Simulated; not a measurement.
# AlSi, a composed functional: a self-consistent calculation at fixed positions

Program: an electronic-structure code (development build), plane waves with its own PAW datasets. The cell is a known structure type with other elements put in, at an estimated volume. It was generated, and needn't be a real material.

## Input

Lengths are in Å, energies in eV and positions fractional. Keys for the starting density, mixing and convergence are left out.

```yaml
crystal:
  lattice:
    - [0.0, 2.733933, 2.733933]
    - [2.733933, 0.0, 2.733933]
    - [2.733933, 2.733933, 0.0]
  atoms:
    - { symbol: Al, position: [0.0, 0.0, 0.0] }
    - { symbol: Si, position: [0.25, 0.25, 0.25] }
kpoints:
  mp_grid: { grid: [3, 3, 3], shift: [0, 0, 0] }
magnetization:
  spin_polarized: false
scf:
  occupations: { method: gaussian, width: 0.1331 }
hamiltonian:
  pseudopotentials: { kind: paw }
  xc: { exchange: pbe, correlation: pbe, exx: { coeff: 0.346 } }
basis:
  ecutwfc: 420
```

## Result

The hybrid ran on the mesh above. Its free energy and density were then corrected to a 6×6×6 mesh, by adding the change that a PBE run showed between the two meshes.

- Free energy: -1173.5788 eV per cell, -586.7894 eV per atom (its zero depends on the PAW datasets)
- Valence electrons: 7
- k-points at the start of the run: 4
- Spin: not polarised

Electrons near each atom are the smooth valence density's integral over a sphere (radii in Å: Al 1.40, Si 1.40). The spheres may overlap, only waves up to 11 Å⁻¹ are summed, and the values aren't ionic charges.

| Atom | Electrons |
|---|---|
| Al 1 | 2.39 |
| Si 2 | 3.48 |

Long-wave Fourier components of the smooth valence density, as its integral over the cell times exp(-iG·r), in electrons:

| h k l | d, Å | Re | Im |
|---|---|---|---|
| 0 0 1 | 3.157 | 0.60 | -1.25 |
| 0 1 0 | 3.157 | 0.60 | -1.25 |
| 1 0 0 | 3.157 | 0.60 | -1.25 |
| 1 1 1 | 3.157 | 0.60 | 1.25 |
| 0 1 1 | 2.734 | -0.47 | 0.00 |
| 1 0 1 | 2.734 | -0.47 | 0.00 |
| 1 1 0 | 2.734 | -0.47 | 0.00 |
| 0 1 -1 | 1.933 | -0.17 | 0.00 |
| 1 0 -1 | 1.933 | -0.17 | 0.00 |
| 1 1 2 | 1.933 | -0.17 | 0.00 |
| 1 2 1 | 1.933 | -0.17 | 0.00 |
| 1 -1 0 | 1.933 | -0.17 | 0.00 |
| 2 1 1 | 1.933 | -0.17 | 0.00 |
| 0 1 2 | 1.649 | -0.20 | -0.22 |

A later search on this cell and these settings reached a state 62 meV per atom lower, so the state above isn't the ground state.
